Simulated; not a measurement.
# Mg2Ti4O10, PBE +U: a self-consistent calculation at fixed positions

Program: an electronic-structure code (development build), plane waves with its own PAW datasets. The cell matches entry 2002319 of the Crystallography Open Database, at 1.038 times its volume per atom.

## Input

Lengths are in Å, energies in eV and positions fractional. Keys for the starting density, mixing and convergence are left out.

```yaml
crystal:
  lattice:
    - [1.8959014, 4.92478741, 0.0]
    - [1.8959014, -4.92478741, 0.0]
    - [0.0, 0.0, -10.11484915]
  atoms:
    - { symbol: Mg, position: [0.1943, 0.8057, 0.75] }
    - { symbol: Mg, position: [0.8057, 0.1943, 0.25] }
    - { symbol: Ti, position: [0.1341, 0.8659, 0.4343] }
    - { symbol: Ti, position: [0.8659, 0.1341, 0.9343] }
    - { symbol: Ti, position: [0.8659, 0.1341, 0.5657] }
    - { symbol: Ti, position: [0.1341, 0.8659, 0.0657] }
    - { symbol: O, position: [0.7775, 0.2225, 0.75] }
    - { symbol: O, position: [0.2225, 0.7775, 0.25] }
    - { symbol: O, position: [0.0458, 0.9542, 0.886] }
    - { symbol: O, position: [0.9542, 0.0458, 0.386] }
    - { symbol: O, position: [0.9542, 0.0458, 0.114] }
    - { symbol: O, position: [0.0458, 0.9542, 0.614] }
    - { symbol: O, position: [0.313, 0.687, 0.9362] }
    - { symbol: O, position: [0.687, 0.313, 0.4362] }
    - { symbol: O, position: [0.687, 0.313, 0.0638] }
    - { symbol: O, position: [0.313, 0.687, 0.5638] }
kpoints:
  mp_grid: { grid: [5, 5, 2], shift: [0.0, 0.0, 0.5] }
magnetization:
  spin_polarized: true
scf:
  occupations: { method: cold, width: 0.0402 }
hamiltonian:
  pseudopotentials: { kind: paw }
  xc: pbe
  hubbard:
    projectors: all-electron-ortho-atomic
    sites: [{ species: Ti, l: d, u_eff: 3.46 }]
basis:
  ecutwfc: 420
```

## Result

- Free energy: -19532.1953 eV per cell, -1220.7622 eV per atom (its zero depends on the PAW datasets)
- Energy extrapolated to zero smearing: -19532.1953 eV per cell
- Valence electrons: 128
- k-points at the start of the run: 9
- Spin: collinear, with every site's spin moment under 0.01 μB

Electrons near each atom are the smooth valence density's integral over a sphere (radii in Å: Mg 1.40, Ti 1.40, O 0.95). The spheres may overlap, only waves up to 11 Å⁻¹ are summed, and the values aren't ionic charges.

| Atom | Electrons |
|---|---|
| Mg 1 | 9.66 |
| Mg 2 | 9.66 |
| Ti 3 | 11.70 |
| Ti 4 | 11.70 |
| Ti 5 | 11.70 |
| Ti 6 | 11.70 |
| O 7 | 5.75 |
| O 8 | 5.75 |
| O 9 | 5.77 |
| O 10 | 5.77 |
| O 11 | 5.77 |
| O 12 | 5.77 |
| O 13 | 5.78 |
| O 14 | 5.78 |
| O 15 | 5.78 |
| O 16 | 5.78 |

Long-wave Fourier components of the smooth valence density, as its integral over the cell times exp(-iG·r), in electrons:

| h k l | d, Å | Re | Im |
|---|---|---|---|
| 0 0 2 | 5.057 | 16.1 | 0.00 |
| 1 -1 0 | 4.925 | -24.4 | 0.00 |
| 1 -1 1 | 4.428 | -5.67 | 0.00 |
| 1 -1 -1 | 4.428 | 5.67 | 0.00 |
| 0 1 0 | 3.539 | 39.4 | 0.00 |
| 1 0 0 | 3.539 | 39.4 | 0.00 |
| 1 -1 2 | 3.528 | 11.2 | 0.00 |
| 1 -1 -2 | 3.528 | 11.2 | 0.00 |
| 0 1 1 | 3.340 | -5.76 | 0.00 |
| 0 1 -1 | 3.340 | 5.76 | 0.00 |
| 1 0 1 | 3.340 | 5.76 | 0.00 |
| 1 0 -1 | 3.340 | -5.76 | 0.00 |
| 0 1 2 | 2.899 | 3.74 | 0.00 |
| 0 1 -2 | 2.899 | 3.74 | 0.00 |

This state isn't known to be the ground state.
